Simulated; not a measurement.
# TePd3, r2SCAN: a self-consistent calculation at fixed positions

Program: an electronic-structure code (development build), plane waves with its own PAW datasets. The cell is a known structure type with other elements put in, then strained and with its atoms displaced. It was generated, and needn't be a real material.

## Input

Lengths are in Å, energies in eV and positions fractional. Keys for the starting density, mixing and convergence are left out.

```yaml
crystal:
  lattice:
    - [4.320537, -0.064553, -0.025644]
    - [-0.064553, 4.177964, 0.112675]
    - [-0.025644, 0.112675, 4.093057]
  atoms:
    - { symbol: Te, position: [0.978516, 0.014613, 0.947531] }
    - { symbol: Pd, position: [0.977908, 0.438726, 0.422506] }
    - { symbol: Pd, position: [0.439965, 0.945729, 0.553427] }
    - { symbol: Pd, position: [0.57466, 0.514631, 0.031666] }
kpoints:
  mp_grid: { grid: [4, 4, 5], shift: [0.5, 0.0, 0.0] }
magnetization:
  spin_polarized: false
scf:
  occupations: { method: fermi_dirac }
  lower_state_search: "off"
hamiltonian:
  pseudopotentials: { kind: paw }
  xc: r2scan
basis:
  ecutwfc: 500
```

## Result

- Free energy: -27951.8912 eV per cell, -6987.9728 eV per atom (its zero depends on the PAW datasets)
- Energy extrapolated to zero smearing: -27951.8461 eV per cell
- Valence electrons: 70
- k-points at the start of the run: 40
- Spin: not polarised

Electrons near each atom are the smooth valence density's integral over a sphere (radii in Å: Te 1.40, Pd 1.40). The spheres may overlap, only waves up to 11 Å⁻¹ are summed, and the values aren't ionic charges.

| Atom | Electrons |
|---|---|
| Te 1 | 14.12 |
| Pd 2 | 17.39 |
| Pd 3 | 17.27 |
| Pd 4 | 17.39 |

Long-wave Fourier components of the smooth valence density, as its integral over the cell times exp(-iG·r), in electrons:

| h k l | d, Å | Re | Im |
|---|---|---|---|
| 1 0 0 | 4.319 | -0.20 | 4.82 |
| 0 1 0 | 4.172 | -2.31 | -0.37 |
| 0 0 1 | 4.088 | -1.01 | -0.97 |
| 1 -1 0 | 3.046 | -3.09 | 0.21 |
| 0 1 1 | 3.002 | -6.31 | 14.5 |
| 1 0 -1 | 2.985 | -4.23 | 13.0 |
| 1 1 0 | 2.957 | 0.30 | -19.2 |
| 1 0 1 | 2.953 | 1.38 | 4.99 |
| 0 1 -1 | 2.844 | -0.58 | -13.0 |
| 1 -1 -1 | 2.500 | 34.0 | -5.56 |
| 1 1 1 | 2.432 | 27.9 | 7.82 |
| 1 -1 1 | 2.389 | 32.3 | -1.77 |
| 1 1 -1 | 2.361 | 29.5 | 3.05 |
| 2 0 0 | 2.159 | 25.2 | 3.02 |

This state isn't known to be the ground state.
